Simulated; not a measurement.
# Ge3LiFe6, PBE: a self-consistent calculation at fixed positions

Program: an electronic-structure code (development build), plane waves with its own PAW datasets. The cell is a crystal's, with a point defect. It was generated, and needn't be a real material.

## Input

Lengths are in Å, energies in eV and positions fractional. Keys for the starting density, mixing and convergence are left out.

```yaml
crystal:
  lattice:
    - [5.069883, 0.011823, 0.017906]
    - [-2.524702, 4.392261, -0.075254]
    - [0.016434, -3.031558, 6.62831]
  atoms:
    - { symbol: Ge, position: [0.363746, 0.704297, 0.013791] }
    - { symbol: Ge, position: [0.661692, 0.345003, 0.993596] }
    - { symbol: Li, position: [0.989746, 0.996114, 0.995336] }
    - { symbol: Fe, position: [0.599757, 0.721497, 0.315617] }
    - { symbol: Fe, position: [0.601949, 0.182339, 0.315802] }
    - { symbol: Fe, position: [0.079958, 0.693152, 0.310455] }
    - { symbol: Fe, position: [0.388961, 0.287704, 0.682684] }
    - { symbol: Fe, position: [0.890043, 0.274235, 0.681] }
    - { symbol: Fe, position: [0.398113, 0.796772, 0.682927] }
    - { symbol: Ge, position: [0.105552, 0.247727, 0.373401] }
kpoints:
  mp_grid: { grid: [4, 5, 3], shift: [0.0, 0.5, 0.0] }
magnetization:
  spin_polarized: false
scf:
  occupations: { method: fermi_dirac }
  lower_state_search: "off"
hamiltonian:
  pseudopotentials: { kind: paw }
  xc: pbe
basis:
  ecutwfc: 420
```

## Result

- Free energy: -39968.8847 eV per cell, -3996.8885 eV per atom (its zero depends on the PAW datasets)
- Energy extrapolated to zero smearing: -39968.4846 eV per cell
- Valence electrons: 141
- k-points at the start of the run: 31
- Spin: not polarised

Electrons near each atom are the smooth valence density's integral over a sphere (radii in Å: Ge 1.40, Li 1.40, Fe 1.40). The spheres may overlap, only waves up to 11 Å⁻¹ are summed, and the values aren't ionic charges.

| Atom | Electrons |
|---|---|
| Ge 1 | 13.15 |
| Ge 2 | 13.11 |
| Li 3 | 2.69 |
| Fe 4 | 15.89 |
| Fe 5 | 15.89 |
| Fe 6 | 15.81 |
| Fe 7 | 15.67 |
| Fe 8 | 15.68 |
| Fe 9 | 15.69 |
| Ge 10 | 13.32 |

Long-wave Fourier components of the smooth valence density, as its integral over the cell times exp(-iG·r), in electrons:

| h k l | d, Å | Re | Im |
|---|---|---|---|
| 0 0 1 | 6.582 | -16.7 | -10.0 |
| 0 1 -1 | 4.319 | -24.5 | 9.83 |
| 1 0 0 | 4.288 | -22.8 | -4.39 |
| 1 -1 0 | 4.260 | -23.6 | 11.1 |
| 1 -1 1 | 4.038 | -10.6 | -10.7 |
| 1 0 -1 | 4.033 | -18.3 | 11.9 |
| 0 1 0 | 3.972 | -9.79 | -9.39 |
| 0 1 -2 | 3.333 | 0.30 | 0.04 |
| 0 0 2 | 3.291 | -27.1 | 8.09 |
| 1 0 1 | 3.271 | 0.81 | -1.32 |
| 1 -1 -1 | 3.243 | 1.18 | -5.50 |
| 1 -1 2 | 2.965 | 9.35 | 3.88 |
| 1 0 -2 | 2.952 | 8.91 | -7.60 |
| 0 1 1 | 2.895 | 9.57 | 8.57 |

This state isn't known to be the ground state.
